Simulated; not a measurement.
# Sc2Au2Sb2, a composed functional: a self-consistent calculation at fixed positions

Program: an electronic-structure code (development build), plane waves with its own PAW datasets. The cell is a known structure type with other elements put in, then strained and with its atoms displaced. It was generated, and needn't be a real material.

## Input

Lengths are in Å, energies in eV and positions fractional. Keys for the starting density, mixing and convergence are left out.

```yaml
crystal:
  lattice:
    - [4.273417, -0.082645, 0.127551]
    - [-2.208281, 4.125462, -0.146997]
    - [0.206013, -0.15521, 7.1532]
  atoms:
    - { symbol: Sc, position: [0.992804, 0.978089, 0.504155] }
    - { symbol: Au, position: [0.65481, 0.341706, 0.190973] }
    - { symbol: Au, position: [0.739256, 0.381156, 0.785213] }
    - { symbol: Sc, position: [0.994514, 0.000979, 0.980798] }
    - { symbol: Sb, position: [0.351039, 0.660067, 0.304658] }
    - { symbol: Sb, position: [0.376756, 0.678886, 0.670963] }
kpoints:
  mp_grid: { grid: [5, 5, 3], shift: [0.5, 0.5, 0.5] }
magnetization:
  spin_polarized: false
scf:
  occupations: { method: fermi_dirac }
  lower_state_search: "off"
hamiltonian:
  pseudopotentials: { kind: paw }
  xc: { exchange: { b88: 0.69, slater: 0.31 }, correlation: pbe }
basis:
  ecutwfc: 420
```

## Result

- Free energy: -43228.7544 eV per cell, -7204.7924 eV per atom (its zero depends on the PAW datasets)
- Energy extrapolated to zero smearing: -43228.6659 eV per cell
- Valence electrons: 90
- k-points at the start of the run: 38
- Spin: not polarised

Electrons near each atom are the smooth valence density's integral over a sphere (radii in Å: Sc 1.40, Au 1.40, Sb 1.40). The spheres may overlap, only waves up to 11 Å⁻¹ are summed, and the values aren't ionic charges.

| Atom | Electrons |
|---|---|
| Sc 1 | 9.75 |
| Au 2 | 18.01 |
| Au 3 | 18.04 |
| Sc 4 | 9.43 |
| Sb 5 | 13.44 |
| Sb 6 | 13.52 |

Long-wave Fourier components of the smooth valence density, as its integral over the cell times exp(-iG·r), in electrons:

| h k l | d, Å | Re | Im |
|---|---|---|---|
| 0 0 1 | 7.139 | -0.91 | 1.34 |
| 0 1 0 | 4.079 | -13.5 | -1.79 |
| 1 -1 0 | 3.836 | -6.34 | -4.33 |
| 1 0 0 | 3.727 | -7.46 | 10.1 |
| 0 1 -1 | 3.605 | 0.64 | -14.0 |
| 0 0 2 | 3.570 | -21.0 | -4.04 |
| 1 -1 1 | 3.483 | -1.96 | -15.0 |
| 0 1 1 | 3.482 | -2.52 | -14.6 |
| 1 0 1 | 3.348 | -1.73 | 18.6 |
| 1 -1 -1 | 3.284 | -0.09 | -11.1 |
| 1 0 -1 | 3.262 | 6.27 | 6.01 |
| 0 1 -2 | 2.742 | 29.2 | 2.74 |
| 1 -1 2 | 2.711 | 22.5 | 5.56 |
| 0 1 2 | 2.634 | 25.9 | 6.08 |

This state isn't known to be the ground state.
